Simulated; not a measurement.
# Ag3Ge3Er3, PBE: a self-consistent calculation at fixed positions

Program: an electronic-structure code (development build), plane waves with its own PAW datasets. The cell matches entry 1509305 of the Crystallography Open Database, at 1.015 times its volume per atom.

## Input

Lengths are in Å, energies in eV and positions fractional. Keys for the starting density, mixing and convergence are left out.

```yaml
crystal:
  lattice:
    - [3.549835, 6.148492, 0.0]
    - [-3.549835, 6.148492, 0.0]
    - [0.0, 0.0, 4.187006]
  atoms:
    - { symbol: Ag, position: [0.2498, 0.7502, 0.5] }
    - { symbol: Ag, position: [0.7502, 1.0, 0.5] }
    - { symbol: Ag, position: [0.0, 0.2498, 0.5] }
    - { symbol: Ge, position: [0.0, 0.0, 0.0] }
    - { symbol: Ge, position: [0.3333, 0.3334, 0.5] }
    - { symbol: Ge, position: [0.6667, 0.6666, 0.5] }
    - { symbol: Er, position: [0.5825, 0.4175, 0.0] }
    - { symbol: Er, position: [0.4175, 0.0, 0.0] }
    - { symbol: Er, position: [1.0, 0.5825, 0.0] }
kpoints:
  mp_grid: { grid: [3, 3, 4], shift: [0.0, 0.0, 0.0] }
magnetization:
  spin_polarized: false
scf:
  occupations: { method: fermi_dirac }
  lower_state_search: "off"
hamiltonian:
  pseudopotentials: { kind: paw }
  xc: pbe
basis:
  ecutwfc: 420
```

## Result

- Free energy: -71919.8872 eV per cell, -7991.0986 eV per atom (its zero depends on the PAW datasets)
- Energy extrapolated to zero smearing: -71919.0393 eV per cell
- Valence electrons: 165
- k-points at the start of the run: 12
- Spin: not polarised

Electrons near each atom are the smooth valence density's integral over a sphere (radii in Å: Ag 1.40, Ge 1.40, Er 1.40). The spheres may overlap, only waves up to 11 Å⁻¹ are summed, and the values aren't ionic charges.

| Atom | Electrons |
|---|---|
| Ag 1 | 18.17 |
| Ag 2 | 18.17 |
| Ag 3 | 18.17 |
| Ge 4 | 12.96 |
| Ge 5 | 13.06 |
| Ge 6 | 13.06 |
| Er 7 | 20.01 |
| Er 8 | 20.01 |
| Er 9 | 20.01 |

Long-wave Fourier components of the smooth valence density, as its integral over the cell times exp(-iG·r), in electrons:

| h k l | d, Å | Re | Im |
|---|---|---|---|
| 0 1 0 | 6.149 | 2.68 | 0.00 |
| 1 0 0 | 6.149 | 2.69 | 0.00 |
| 1 1 0 | 6.149 | 2.69 | 0.00 |
| 0 0 1 | 4.187 | -5.11 | 0.00 |
| 1 2 0 | 3.550 | -1.83 | -1.62 |
| 1 -1 0 | 3.550 | -1.83 | -1.62 |
| 2 1 0 | 3.550 | -1.83 | 1.62 |
| 0 1 1 | 3.461 | -4.59 | 0.00 |
| 0 1 -1 | 3.461 | -4.59 | 0.00 |
| 1 0 1 | 3.461 | -4.60 | 0.00 |
| 1 0 -1 | 3.461 | -4.60 | 0.00 |
| 1 1 1 | 3.461 | -4.60 | 0.00 |
| 1 1 -1 | 3.461 | -4.60 | 0.00 |
| 0 2 0 | 3.074 | 16.8 | 0.00 |

This state isn't known to be the ground state.
